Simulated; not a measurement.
# SnHgK2Se4, a composed functional: a self-consistent calculation at fixed positions

Program: an electronic-structure code (development build), plane waves with its own PAW datasets. The cell is strained, with displaced atoms. It was generated, and needn't be a real material.

## Input

Lengths are in Å, energies in eV and positions fractional. Keys for the starting density, mixing and convergence are left out.

```yaml
crystal:
  lattice:
    - [-4.140522, 3.913592, 3.567078]
    - [3.982386, -3.892846, 3.359409]
    - [4.258828, 4.011152, -3.542994]
  atoms:
    - { symbol: Sn, position: [0.514522, 0.524811, 0.030771] }
    - { symbol: Hg, position: [0.028043, 0.0187, 0.017866] }
    - { symbol: K, position: [0.472127, 0.997505, 0.49875] }
    - { symbol: K, position: [0.010905, 0.475129, 0.493302] }
    - { symbol: Se, position: [0.539347, 0.559187, 0.649484] }
    - { symbol: Se, position: [0.439013, 0.068235, 0.005694] }
    - { symbol: Se, position: [0.933479, 0.917692, 0.327539] }
    - { symbol: Se, position: [0.109084, 0.448921, 0.99033] }
kpoints:
  mp_grid: { grid: [4, 4, 3], shift: [0.0, 0.5, 0.5] }
magnetization:
  spin_polarized: false
scf:
  occupations: { method: fermi_dirac, width: 0.0184 }
  lower_state_search: "off"
hamiltonian:
  pseudopotentials: { kind: paw }
  xc:
    exchange: { pbe: { weight: 1.0, kappa: 0.596, mu: 0.1973 } }
    correlation: pbe
basis:
  ecutwfc: 420
```

## Result

- Free energy: -44652.4158 eV per cell, -5581.5520 eV per atom (its zero depends on the PAW datasets)
- Energy extrapolated to zero smearing: -44652.4158 eV per cell
- Valence electrons: 116
- k-points at the start of the run: 24
- Spin: not polarised

Electrons near each atom are the smooth valence density's integral over a sphere (radii in Å: Sn 1.40, Hg 1.40, K 1.40, Se 1.40). The spheres may overlap, only waves up to 11 Å⁻¹ are summed, and the values aren't ionic charges.

| Atom | Electrons |
|---|---|
| Sn 1 | 12.30 |
| Hg 2 | 18.61 |
| K 3 | 7.84 |
| K 4 | 7.86 |
| Se 5 | 14.93 |
| Se 6 | 14.93 |
| Se 7 | 15.10 |
| Se 8 | 15.05 |

Long-wave Fourier components of the smooth valence density, as its integral over the cell times exp(-iG·r), in electrons:

| h k l | d, Å | Re | Im |
|---|---|---|---|
| 0 0 1 | 5.794 | 27.4 | -5.21 |
| 1 -1 0 | 5.626 | 25.3 | 2.23 |
| 1 0 -1 | 5.420 | 2.88 | 2.18 |
| 1 0 0 | 5.230 | 2.52 | -8.65 |
| 0 1 -1 | 5.194 | 5.06 | 6.31 |
| 0 1 0 | 5.183 | 4.27 | 0.54 |
| 1 -1 -1 | 4.116 | 11.5 | 4.85 |
| 1 -1 1 | 3.961 | 4.57 | -3.78 |
| 1 1 -1 | 3.461 | -12.0 | 1.36 |
| 1 0 -2 | 3.313 | 1.37 | -40.0 |
| 2 -1 -1 | 3.258 | 10.1 | 31.8 |
| 0 1 -2 | 3.219 | 2.63 | -29.9 |
| 0 1 1 | 3.212 | 7.54 | -30.9 |
| 1 0 1 | 3.184 | 6.34 | -32.5 |

This state isn't known to be the ground state.
